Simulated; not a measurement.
# O6Ti2Mn2, LDA +U: a self-consistent calculation at fixed positions

Program: an electronic-structure code (development build), plane waves with its own PAW datasets. The cell is a known structure type with other elements put in, at an estimated volume. It was generated, and needn't be a real material.

## Input

Lengths are in Å, energies in eV and positions fractional. Keys for the starting density, mixing and convergence are left out.

```yaml
crystal:
  lattice:
    - [2.392919, -4.585018, 0.0]
    - [0.0, 2.916936, -4.270826]
    - [3.196175, 4.585018, 0.0]
  atoms:
    - { symbol: O, position: [0.53, 0.785, 0.67] }
    - { symbol: O, position: [0.215, 0.075, 0.67] }
    - { symbol: O, position: [0.925, 0.47, 0.67] }
    - { symbol: O, position: [0.47, 0.215, 0.33] }
    - { symbol: O, position: [0.785, 0.925, 0.33] }
    - { symbol: O, position: [0.075, 0.53, 0.33] }
    - { symbol: Ti, position: [0.142, 0.858, 0.426] }
    - { symbol: Ti, position: [0.858, 0.142, 0.574] }
    - { symbol: Mn, position: [0.352, 0.648, 0.056] }
    - { symbol: Mn, position: [0.648, 0.352, 0.944] }
kpoints:
  mp_grid: { grid: [4, 4, 4], shift: [0.0, 0.0, 0.5] }
magnetization:
  spin_polarized: true
scf:
  occupations: { method: gaussian, width: 0.0284 }
hamiltonian:
  pseudopotentials: { kind: paw }
  xc: lda
  hubbard:
    projectors: all-electron-ortho-atomic
    sites:
      - { species: Mn, l: d, u_eff: 1.56 }
      - { species: Ti, l: d, u_eff: 1.63 }
    double_counting: amf
basis:
  ecutwfc: 420
```

## Result

- Free energy: -15919.1557 eV per cell, -1591.9156 eV per atom (its zero depends on the PAW datasets)
- Energy extrapolated to zero smearing: -15919.1557 eV per cell
- Valence electrons: 90
- k-points at the start of the run: 32 (the crystal's symmetry wasn't imposed)
- Spin: collinear
- Total spin moment of the cell: about 0.0 μB

Electrons near each atom are the smooth valence density's integral over a sphere (radii in Å: O 0.95, Ti 1.40, Mn 1.40). The spheres may overlap, only waves up to 11 Å⁻¹ are summed, and the values aren't ionic charges. The spin moments are the program's own, from other spheres that don't overlap.

| Atom | Electrons | Spin moment, μB |
|---|---|---|
| O 1 | 5.74 | -0.01 |
| O 2 | 5.74 | -0.01 |
| O 3 | 5.74 | -0.01 |
| O 4 | 5.74 | 0.01 |
| O 5 | 5.74 | 0.01 |
| O 6 | 5.74 | 0.01 |
| Ti 7 | 12.80 | -0.01 |
| Ti 8 | 12.80 | 0.01 |
| Mn 9 | 13.91 | 4.07 |
| Mn 10 | 13.91 | -4.07 |

Long-wave Fourier components of the smooth valence density, as its integral over the cell times exp(-iG·r), in electrons:

| h k l | d, Å | Re | Im |
|---|---|---|---|
| 0 0 1 | 4.725 | -8.97 | 0.00 |
| 0 1 0 | 4.271 | -1.99 | 0.00 |
| 1 0 0 | 4.271 | -1.99 | 0.00 |
| 1 -1 -1 | 4.271 | -1.99 | 0.00 |
| 0 1 1 | 3.786 | -13.8 | 0.00 |
| 1 0 -1 | 3.786 | -13.8 | 0.00 |
| 1 -1 0 | 3.786 | -13.8 | 0.00 |
| 0 1 -1 | 2.779 | -26.8 | 0.00 |
| 1 0 1 | 2.779 | -26.8 | 0.00 |
| 1 -1 -2 | 2.779 | -26.8 | 0.00 |
| 1 1 0 | 2.586 | 19.9 | 0.00 |
| 1 -2 -1 | 2.586 | 19.9 | 0.00 |
| 2 -1 -1 | 2.586 | 19.9 | 0.00 |
| 1 -1 1 | 2.395 | -0.31 | 0.00 |

This state isn't known to be the ground state.
